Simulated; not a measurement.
# Ti2, PBE: a self-consistent calculation at fixed positions

Program: an electronic-structure code (development build), plane waves with its own PAW datasets. The system is an isolated atom, molecule or cluster in a periodic box.

## Input

Lengths are in Å, energies in eV and positions fractional. Keys for the starting density, mixing and convergence are left out.

```yaml
crystal:
  lattice:
    - [9.99815, 0.0, 0.0]
    - [0.0, 6.995254, 0.0]
    - [0.0, 0.0, 9.427013]
  atoms:
    - { symbol: Ti, position: [0.381851, 0.458294, 0.304838] }
    - { symbol: Ti, position: [0.542016, 0.533019, 0.055972] }
kpoints:
  mp_grid: { grid: [1, 1, 1], shift: [0.0, 0.0, 0.0] }
magnetization:
  spin_polarized: false
scf:
  occupations: { method: fermi_dirac }
  lower_state_search: "off"
hamiltonian:
  pseudopotentials: { kind: paw }
  xc: pbe
basis:
  ecutwfc: 420
```

## Result

- Free energy: -4989.2720 eV per cell, -2494.6360 eV per atom (its zero depends on the PAW datasets)
- Energy extrapolated to zero smearing: -4988.8916 eV per cell
- Valence electrons: 24
- k-points at the start of the run: 1
- Spin: not polarised

Electrons near each atom are the smooth valence density's integral over a sphere (radii in Å: Ti 1.40). The spheres may overlap, only waves up to 11 Å⁻¹ are summed, and the values aren't ionic charges.

| Atom | Electrons |
|---|---|
| Ti 1 | 10.44 |
| Ti 2 | 10.44 |

Long-wave Fourier components of the smooth valence density, as its integral over the cell times exp(-iG·r), in electrons:

| h k l | d, Å | Re | Im |
|---|---|---|---|
| 1 0 0 | 9.998 | -19.2 | -4.69 |
| 0 0 1 | 9.427 | 6.79 | -14.5 |
| 0 1 0 | 6.995 | -20.6 | -0.56 |
| 1 0 1 | 6.859 | -12.8 | 15.9 |
| 1 0 -1 | 6.859 | -1.25 | -6.21 |
| 1 1 0 | 5.732 | 14.4 | 3.94 |
| 1 -1 0 | 5.732 | 19.0 | 4.08 |
| 0 1 1 | 5.618 | -7.67 | 15.3 |
| 0 1 -1 | 5.618 | -4.28 | -9.84 |
| 2 0 0 | 4.999 | 9.30 | 4.82 |
| 1 1 1 | 4.897 | 12.3 | -14.6 |
| 1 1 -1 | 4.897 | 0.24 | 1.39 |
| 1 -1 1 | 4.897 | 10.1 | -13.3 |
| 1 -1 -1 | 4.897 | 2.16 | 9.44 |

This state isn't known to be the ground state.
